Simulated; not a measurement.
# Cl10Sb2, PBE: a self-consistent calculation at fixed positions

Program: an electronic-structure code (development build), plane waves with its own PAW datasets. The cell is disordered. It was generated, and needn't be a real material.

## Input

Lengths are in Å, energies in eV and positions fractional. Keys for the starting density, mixing and convergence are left out.

```yaml
crystal:
  lattice:
    - [6.974809, -0.292555, 0.255016]
    - [-1.604799, 7.205221, 0.246827]
    - [2.428433, -1.587646, 8.062578]
  atoms:
    - { symbol: Cl, position: [0.621157, 0.030732, 0.571403] }
    - { symbol: Cl, position: [0.873429, 0.450157, 0.558278] }
    - { symbol: Cl, position: [0.703367, 0.643739, 0.350666] }
    - { symbol: Cl, position: [0.314758, 0.160182, 0.915425] }
    - { symbol: Sb, position: [0.062192, 0.692878, 0.918805] }
    - { symbol: Sb, position: [0.308609, 0.325294, 0.572465] }
    - { symbol: Cl, position: [0.296728, 0.506075, 0.237647] }
    - { symbol: Cl, position: [0.463504, 0.059849, 0.188717] }
    - { symbol: Cl, position: [0.915469, 0.173144, 0.220074] }
    - { symbol: Cl, position: [0.100577, 0.855889, 0.463095] }
    - { symbol: Cl, position: [0.79276, 0.231552, 0.876728] }
    - { symbol: Cl, position: [0.535433, 0.593146, 0.872426] }
kpoints:
  mp_grid: { grid: [3, 3, 3], shift: [0.5, 0.0, 0.0] }
magnetization:
  spin_polarized: false
scf:
  occupations: { method: fermi_dirac, width: 0.0431 }
  lower_state_search: "off"
hamiltonian:
  pseudopotentials: { kind: paw }
  xc: pbe
basis:
  ecutwfc: 420
```

## Result

- Free energy: -23756.9658 eV per cell, -1979.7471 eV per atom (its zero depends on the PAW datasets)
- Energy extrapolated to zero smearing: -23756.8977 eV per cell
- Valence electrons: 100
- k-points at the start of the run: 14
- Spin: not polarised

Electrons near each atom are the smooth valence density's integral over a sphere (radii in Å: Cl 1.28, Sb 1.40). The spheres may overlap, only waves up to 11 Å⁻¹ are summed, and the values aren't ionic charges.

| Atom | Electrons |
|---|---|
| Cl 1 | 5.90 |
| Cl 2 | 5.92 |
| Cl 3 | 5.91 |
| Cl 4 | 5.92 |
| Sb 5 | 12.46 |
| Sb 6 | 12.41 |
| Cl 7 | 5.90 |
| Cl 8 | 5.90 |
| Cl 9 | 5.87 |
| Cl 10 | 5.91 |
| Cl 11 | 5.92 |
| Cl 12 | 5.96 |

Long-wave Fourier components of the smooth valence density, as the integral over the cell of the density times exp(-iG·r), in electrons:

| h k l | d, Å | Re | Im |
|---|---|---|---|
| 0 0 1 | 8.024 | -3.45 | 4.57 |
| 0 1 0 | 7.069 | -8.95 | -8.25 |
| 1 0 0 | 6.468 | 0.99 | -8.42 |
| 1 0 1 | 5.936 | 5.88 | 0.07 |
| 0 1 -1 | 5.714 | -0.73 | 12.7 |
| 1 -1 1 | 5.378 | -3.34 | -5.14 |
| 1 -1 0 | 5.344 | -0.81 | -7.32 |
| 0 1 1 | 4.971 | 3.88 | 2.11 |
| 1 0 -1 | 4.451 | 2.19 | -2.25 |
| 1 1 0 | 4.351 | -5.65 | 13.4 |
| 0 0 2 | 4.012 | 10.8 | 8.30 |
| 1 1 1 | 4.009 | 3.36 | -1.43 |
| 1 0 2 | 3.955 | 2.14 | 2.56 |
| 1 -1 2 | 3.916 | 10.7 | -14.9 |

This state isn't known to be the ground state.
